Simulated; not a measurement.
# Ge2Y2Au2, r2SCAN with spin-orbit coupling: a self-consistent calculation at fixed positions

Program: an electronic-structure code (development build), plane waves with its own PAW datasets. The cell is a crystal's, with a point defect. It was generated, and needn't be a real material.

## Input

Lengths are in Å, energies in eV and positions fractional. Keys for the starting density, mixing and convergence are left out.

```yaml
crystal:
  lattice:
    - [2.289995, 3.738575, 0.026184]
    - [-2.314061, 3.75247, 0.032229]
    - [-0.010756, 0.060004, 7.905845]
  atoms:
    - { symbol: Ge, position: [0.310078, 0.3156, 0.232145] }
    - { symbol: "Y", position: [0.677739, 0.694179, 0.750736] }
    - { symbol: Au, position: [0.318275, 0.399798, 0.766386] }
    - { symbol: Au, position: [0.738104, 0.619767, 0.276686] }
    - { symbol: Ge, position: [0.003949, 0.002834, 0.02628] }
    - { symbol: "Y", position: [0.021809, 0.993195, 0.504118] }
kpoints:
  mp_grid: { grid: [5, 5, 3], shift: [0.0, 0.0, 0.0] }
magnetization:
  noncollinear: true
  spin_orbit: true
scf:
  occupations: { method: gaussian, width: 0.041 }
hamiltonian:
  pseudopotentials: { kind: paw_fr }
  xc: r2scan
basis:
  ecutwfc: 500
```

## Result

- Free energy: -42587.2149 eV per cell, -7097.8692 eV per atom (its zero depends on the PAW datasets)
- Energy extrapolated to zero smearing: -42587.2135 eV per cell
- Valence electrons: 88
- k-points at the start of the run: 38
- Spin: spinor wavefunctions, with every site's spin moment under 0.01 μB

Electrons near each atom are the smooth valence density's integral over a sphere (radii in Å: Ge 1.40, Y 1.40, Au 1.40). The spheres may overlap, only waves up to 11 Å⁻¹ are summed, and the values aren't ionic charges.

| Atom | Electrons |
|---|---|
| Ge 1 | 13.04 |
| Y 2 | 9.25 |
| Au 3 | 18.18 |
| Au 4 | 18.01 |
| Ge 5 | 12.60 |
| Y 6 | 8.82 |

Long-wave Fourier components of the smooth valence density, as the integral over the cell of the density times exp(-iG·r), in electrons:

| h k l | d, Å | Re | Im |
|---|---|---|---|
| 0 0 1 | 7.905 | 3.71 | -5.13 |
| 0 0 2 | 3.953 | -27.8 | 1.30 |
| 0 1 0 | 3.933 | -10.9 | -2.32 |
| 1 0 0 | 3.912 | 3.66 | -4.13 |
| 1 1 0 | 3.745 | -6.32 | 4.75 |
| 0 1 1 | 3.536 | 5.63 | -4.48 |
| 1 0 1 | 3.514 | 13.3 | -8.87 |
| 0 1 -1 | 3.507 | 3.04 | -3.18 |
| 1 0 -1 | 3.498 | -6.30 | 0.97 |
| 1 1 1 | 3.405 | -6.49 | 11.0 |
| 1 1 -1 | 3.365 | 15.6 | -3.11 |
| 0 1 2 | 2.803 | 31.9 | -3.89 |
| 1 0 2 | 2.788 | 20.3 | -1.01 |
| 0 1 -2 | 2.774 | 37.8 | 9.78 |

This state isn't known to be the ground state.
